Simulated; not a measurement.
# AuBe, r2SCAN: a self-consistent calculation at fixed positions

Program: an electronic-structure code (development build), plane waves with its own PAW datasets. The cell is a known structure type with other elements put in, at an estimated volume. It was generated, and needn't be a real material.

## Input

Lengths are in Å, energies in eV and positions fractional. Keys for the starting density, mixing and convergence are left out.

```yaml
crystal:
  lattice:
    - [3.033065, 0.0, 0.0]
    - [0.0, 3.033065, 0.0]
    - [0.0, 0.0, 3.033065]
  atoms:
    - { symbol: Au, position: [0.0, 0.0, 0.0] }
    - { symbol: Be, position: [0.5, 0.5, 0.5] }
kpoints:
  mp_grid: { grid: [6, 6, 6], shift: [0.5, 0.5, 0.5] }
magnetization:
  spin_polarized: false
scf:
  occupations: { method: fermi_dirac, width: 0.0597 }
  lower_state_search: "off"
hamiltonian:
  pseudopotentials: { kind: paw }
  xc: r2scan
basis:
  ecutwfc: 500
```

## Result

- Free energy: -13256.9830 eV per cell, -6628.4915 eV per atom (its zero depends on the PAW datasets)
- Energy extrapolated to zero smearing: -13256.9796 eV per cell
- Valence electrons: 21
- k-points at the start of the run: 10
- Spin: not polarised

Electrons near each atom are the smooth valence density's integral over a sphere (radii in Å: Au 1.40, Be 1.31). The spheres may overlap, only waves up to 11 Å⁻¹ are summed, and the values aren't ionic charges.

| Atom | Electrons |
|---|---|
| Au 1 | 17.94 |
| Be 2 | 1.67 |

Long-wave Fourier components of the smooth valence density, as the integral over the cell of the density times exp(-iG·r), in electrons:

| h k l | d, Å | Re | Im |
|---|---|---|---|
| 0 0 1 | 3.033 | 11.3 | 0.00 |
| 0 1 0 | 3.033 | 11.3 | 0.00 |
| 1 0 0 | 3.033 | 11.3 | 0.00 |
| 0 1 1 | 2.145 | 7.90 | 0.00 |
| 0 1 -1 | 2.145 | 7.90 | 0.00 |
| 1 0 1 | 2.145 | 7.90 | 0.00 |
| 1 0 -1 | 2.145 | 7.90 | 0.00 |
| 1 1 0 | 2.145 | 7.90 | 0.00 |
| 1 -1 0 | 2.145 | 7.90 | 0.00 |
| 1 1 1 | 1.751 | 5.55 | 0.00 |
| 1 1 -1 | 1.751 | 5.55 | 0.00 |
| 1 -1 1 | 1.751 | 5.55 | 0.00 |
| 1 -1 -1 | 1.751 | 5.55 | 0.00 |
| 0 0 2 | 1.516 | 3.84 | 0.00 |

This state isn't known to be the ground state.
